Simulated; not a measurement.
# TeK2Cl6, PBE: a self-consistent calculation at fixed positions

Program: an electronic-structure code (development build), plane waves with its own PAW datasets. The cell is disordered. It was generated, and needn't be a real material.

## Input

Lengths are in Å, energies in eV and positions fractional. Keys for the starting density, mixing and convergence are left out.

```yaml
crystal:
  lattice:
    - [6.933837, -0.932131, 0.525437]
    - [-0.14384, 5.332713, 0.739065]
    - [0.198276, 0.403121, 7.492235]
  atoms:
    - { symbol: Te, position: [0.466453, 0.628669, 0.671289] }
    - { symbol: K, position: [0.843658, 0.05285, 0.922288] }
    - { symbol: K, position: [0.710987, 0.247404, 0.406058] }
    - { symbol: Cl, position: [0.133842, 0.604102, 0.945567] }
    - { symbol: Cl, position: [0.935507, 0.646056, 0.647325] }
    - { symbol: Cl, position: [0.302118, 0.082873, 0.72275] }
    - { symbol: Cl, position: [0.232303, 0.113519, 0.35989] }
    - { symbol: Cl, position: [0.45568, 0.460377, 0.067361] }
    - { symbol: Cl, position: [0.172052, 0.605958, 0.354903] }
kpoints:
  mp_grid: { grid: [3, 4, 3], shift: [0.0, 0.0, 0.5] }
magnetization:
  spin_polarized: false
scf:
  occupations: { method: fermi_dirac }
  lower_state_search: "off"
hamiltonian:
  pseudopotentials: { kind: paw }
  xc: pbe
basis:
  ecutwfc: 420
```

## Result

- Free energy: -16535.6000 eV per cell, -1837.2889 eV per atom (its zero depends on the PAW datasets)
- Energy extrapolated to zero smearing: -16535.4597 eV per cell
- Valence electrons: 76
- k-points at the start of the run: 19
- Spin: not polarised

Electrons near each atom are the smooth valence density's integral over a sphere (radii in Å: Te 1.40, K 1.40, Cl 1.28). The spheres may overlap, only waves up to 11 Å⁻¹ are summed, and the values aren't ionic charges.

| Atom | Electrons |
|---|---|
| Te 1 | 13.74 |
| K 2 | 7.78 |
| K 3 | 7.79 |
| Cl 4 | 6.10 |
| Cl 5 | 6.10 |
| Cl 6 | 6.09 |
| Cl 7 | 6.05 |
| Cl 8 | 6.07 |
| Cl 9 | 6.02 |

Long-wave Fourier components of the smooth valence density, as its integral over the cell times exp(-iG·r), in electrons:

| h k l | d, Å | Re | Im |
|---|---|---|---|
| 0 0 1 | 7.312 | -7.34 | 12.8 |
| 1 0 0 | 6.884 | -5.86 | -10.5 |
| 1 0 1 | 5.359 | 3.94 | -3.54 |
| 0 1 0 | 5.212 | -10.8 | 3.51 |
| 0 1 1 | 4.731 | -11.1 | -2.38 |
| 1 0 -1 | 4.725 | 5.12 | 6.30 |
| 1 -1 0 | 4.542 | 0.56 | 4.53 |
| 1 -1 -1 | 4.038 | 9.49 | 0.63 |
| 0 1 -1 | 3.882 | 13.8 | 1.12 |
| 1 1 0 | 3.853 | 14.0 | 5.59 |
| 1 1 1 | 3.773 | 8.26 | 9.92 |
| 1 -1 1 | 3.700 | -0.77 | 13.1 |
| 0 0 2 | 3.656 | -1.15 | 3.58 |
| 2 0 0 | 3.442 | -1.13 | 6.08 |

This state isn't known to be the ground state.
